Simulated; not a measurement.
# YTaBa2O6, a composed functional: a self-consistent calculation at fixed positions

Program: an electronic-structure code (development build), plane waves with its own PAW datasets. The cell matches entry 7117503 of the Crystallography Open Database, at 0.982 times its volume per atom.

## Input

Lengths are in Å, energies in eV and positions fractional. Keys for the starting density, mixing and convergence are left out.

```yaml
crystal:
  lattice:
    - [0.0, 4.188452, 4.188452]
    - [4.188452, 0.0, 4.188452]
    - [4.188452, 4.188452, 0.0]
  atoms:
    - { symbol: "Y", position: [0.0, 0.0, 0.0] }
    - { symbol: Ta, position: [0.5, 0.5, 0.5] }
    - { symbol: Ba, position: [0.25, 0.25, 0.25] }
    - { symbol: Ba, position: [0.75, 0.75, 0.75] }
    - { symbol: O, position: [0.74, 0.26, 0.26] }
    - { symbol: O, position: [0.26, 0.74, 0.26] }
    - { symbol: O, position: [0.26, 0.74, 0.74] }
    - { symbol: O, position: [0.74, 0.26, 0.74] }
    - { symbol: O, position: [0.26, 0.26, 0.74] }
    - { symbol: O, position: [0.74, 0.74, 0.26] }
kpoints:
  mp_grid: { grid: [2, 2, 2], shift: [0, 0, 0] }
magnetization:
  spin_polarized: false
scf:
  occupations: { method: gaussian, width: 0.1093 }
hamiltonian:
  pseudopotentials: { kind: paw }
  xc: { exchange: pbe, correlation: pbe, exx: { coeff: 0.409 } }
basis:
  ecutwfc: 420
```

## Result

The hybrid ran on the mesh above. Its free energy and density were then corrected to a 4×4×4 mesh, by adding the change that a PBE run showed between the two meshes.

- Free energy: -29114.5275 eV per cell, -2911.4528 eV per atom (its zero depends on the PAW datasets)
- Valence electrons: 80
- k-points at the start of the run: 3
- Spin: not polarised

Electrons near each atom are the smooth valence density's integral over a sphere (radii in Å: Y 1.40, Ta 1.40, Ba 1.40, O 0.95). The spheres may overlap, only waves up to 11 Å⁻¹ are summed, and the values aren't ionic charges.

| Atom | Electrons |
|---|---|
| Y 1 | 9.28 |
| Ta 2 | 11.64 |
| Ba 3 | 7.34 |
| Ba 4 | 7.34 |
| O 5 | 5.80 |
| O 6 | 5.80 |
| O 7 | 5.80 |
| O 8 | 5.80 |
| O 9 | 5.80 |
| O 10 | 5.80 |

Long-wave Fourier components of the smooth valence density, as its integral over the cell times exp(-iG·r), in electrons:

| h k l | d, Å | Re | Im |
|---|---|---|---|
| 0 0 1 | 4.836 | -3.61 | 0.00 |
| 0 1 0 | 4.836 | -3.61 | 0.00 |
| 1 0 0 | 4.836 | -3.61 | 0.00 |
| 1 1 1 | 4.836 | -3.61 | 0.00 |
| 0 1 1 | 4.189 | 15.5 | 0.00 |
| 1 0 1 | 4.189 | 15.5 | 0.00 |
| 1 1 0 | 4.189 | 15.5 | 0.00 |
| 0 1 -1 | 2.962 | 9.11 | 0.00 |
| 1 0 -1 | 2.962 | 9.11 | 0.00 |
| 1 1 2 | 2.962 | 9.11 | 0.00 |
| 1 2 1 | 2.962 | 9.11 | 0.00 |
| 1 -1 0 | 2.962 | 9.11 | 0.00 |
| 2 1 1 | 2.962 | 9.11 | 0.00 |
| 0 1 2 | 2.526 | -0.30 | 0.00 |

This state isn't known to be the ground state.
